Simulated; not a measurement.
# SnAg2Cl5, r2SCAN: a self-consistent calculation at fixed positions

Program: an electronic-structure code (development build), plane waves with its own PAW datasets. The cell is a crystal's, with a point defect. It was generated, and needn't be a real material.

## Input

Lengths are in Å, energies in eV and positions fractional. Keys for the starting density, mixing and convergence are left out.

```yaml
crystal:
  lattice:
    - [-0.113887, 4.979571, 4.816561]
    - [4.911874, -0.160845, 4.863519]
    - [4.891299, 5.005953, -0.14027]
  atoms:
    - { symbol: Sn, position: [0.979205, 0.010448, 0.999414] }
    - { symbol: Ag, position: [0.248974, 0.244558, 0.255021] }
    - { symbol: Ag, position: [0.723273, 0.762174, 0.763493] }
    - { symbol: Cl, position: [0.761365, 0.235015, 0.224122] }
    - { symbol: Cl, position: [0.263704, 0.754745, 0.215531] }
    - { symbol: Cl, position: [0.241197, 0.741732, 0.765655] }
    - { symbol: Cl, position: [0.766746, 0.244807, 0.758637] }
    - { symbol: Cl, position: [0.758236, 0.771536, 0.256854] }
kpoints:
  mp_grid: { grid: [3, 3, 3], shift: [0.5, 0.0, 0.0] }
magnetization:
  spin_polarized: false
scf:
  occupations: { method: fermi_dirac }
  lower_state_search: "off"
hamiltonian:
  pseudopotentials: { kind: paw }
  xc: r2scan
basis:
  ecutwfc: 500
```

## Result

- Free energy: -26667.0553 eV per cell, -3333.3819 eV per atom (its zero depends on the PAW datasets)
- Energy extrapolated to zero smearing: -26667.0034 eV per cell
- Valence electrons: 87
- k-points at the start of the run: 14
- Spin: not polarised

Electrons near each atom are the smooth valence density's integral over a sphere (radii in Å: Sn 1.40, Ag 1.40, Cl 1.28). The spheres may overlap, only waves up to 11 Å⁻¹ are summed, and the values aren't ionic charges.

| Atom | Electrons |
|---|---|
| Sn 1 | 12.51 |
| Ag 2 | 17.65 |
| Ag 3 | 17.64 |
| Cl 4 | 6.31 |
| Cl 5 | 6.17 |
| Cl 6 | 6.18 |
| Cl 7 | 6.25 |
| Cl 8 | 6.29 |

Long-wave Fourier components of the smooth valence density, as its integral over the cell times exp(-iG·r), in electrons:

| h k l | d, Å | Re | Im |
|---|---|---|---|
| 0 1 0 | 5.833 | 14.8 | 5.17 |
| 0 0 1 | 5.806 | 15.3 | -5.75 |
| 1 0 0 | 5.764 | 9.90 | 7.00 |
| 1 1 1 | 5.590 | 15.0 | 6.52 |
| 1 0 1 | 5.069 | -15.7 | 0.45 |
| 0 1 1 | 4.957 | -15.5 | 0.65 |
| 1 1 0 | 4.907 | -4.58 | -0.71 |
| 0 1 -1 | 3.594 | 33.0 | 1.86 |
| 1 -1 0 | 3.593 | 23.7 | 6.75 |
| 1 0 -1 | 3.522 | 32.1 | 4.10 |
| 1 1 2 | 3.496 | 24.5 | -3.51 |
| 2 1 1 | 3.461 | 32.2 | 7.25 |
| 1 2 1 | 3.453 | 32.7 | -0.34 |
| 1 -1 1 | 3.092 | 3.78 | -2.10 |

This state isn't known to be the ground state.
